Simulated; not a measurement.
# Zn2Pb2Ca, r2SCAN: a self-consistent calculation at fixed positions

Program: an electronic-structure code (development build), plane waves with its own PAW datasets. The cell is a known structure type with other elements put in, at an estimated volume, with no exact symmetry. It was generated, and needn't be a real material.

## Input

Lengths are in Å, energies in eV and positions fractional. Keys for the starting density, mixing and convergence are left out.

```yaml
crystal:
  lattice:
    - [2.2305298, 3.84315965, 0.03563683]
    - [-2.24592876, 3.85205071, 0.03168315]
    - [0.0066939, 0.06579918, 7.54676883]
  atoms:
    - { symbol: Zn, position: [0.3523, 0.321004, 0.635362] }
    - { symbol: Zn, position: [0.71601, 0.660302, 0.364784] }
    - { symbol: Pb, position: [0.35165, 0.354011, 0.255692] }
    - { symbol: Pb, position: [0.663344, 0.658036, 0.742141] }
    - { symbol: Ca, position: [0.985563, 0.986368, 0.999493] }
kpoints:
  mp_grid: { grid: [5, 5, 3], shift: [0.5, 0.5, 0.5] }
magnetization:
  spin_polarized: false
scf:
  occupations: { method: fermi_dirac }
  lower_state_search: "off"
hamiltonian:
  pseudopotentials: { kind: paw }
  xc: r2scan
basis:
  ecutwfc: 500
```

## Result

- Free energy: -32315.0870 eV per cell, -6463.0174 eV per atom (its zero depends on the PAW datasets)
- Energy extrapolated to zero smearing: -32315.0398 eV per cell
- Valence electrons: 62
- k-points at the start of the run: 38
- Spin: not polarised

Electrons near each atom are the smooth valence density's integral over a sphere (radii in Å: Zn 1.40, Pb 1.40, Ca 1.40). The spheres may overlap, only waves up to 11 Å⁻¹ are summed, and the values aren't ionic charges.

| Atom | Electrons |
|---|---|
| Zn 1 | 11.22 |
| Zn 2 | 11.23 |
| Pb 3 | 12.22 |
| Pb 4 | 12.21 |
| Ca 5 | 8.41 |

Long-wave Fourier components of the smooth valence density, as its integral over the cell times exp(-iG·r), in electrons:

| h k l | d, Å | Re | Im |
|---|---|---|---|
| 0 0 1 | 7.546 | -7.08 | 0.03 |
| 0 1 0 | 3.876 | -13.4 | 0.44 |
| 1 0 0 | 3.862 | -11.5 | 2.79 |
| 1 1 0 | 3.847 | -11.2 | 3.51 |
| 0 0 2 | 3.773 | -14.2 | -0.21 |
| 0 1 1 | 3.458 | 10.2 | 2.01 |
| 1 0 1 | 3.453 | 9.22 | -2.56 |
| 1 1 1 | 3.452 | 18.5 | 0.44 |
| 0 1 -1 | 3.438 | 14.3 | -0.49 |
| 1 0 -1 | 3.424 | 13.3 | 1.35 |
| 1 1 -1 | 3.403 | 8.17 | -0.27 |
| 1 1 2 | 2.718 | 22.5 | -1.55 |
| 0 1 2 | 2.713 | 0.94 | -0.48 |
| 1 0 2 | 2.713 | 0.29 | 3.10 |

This state isn't known to be the ground state.
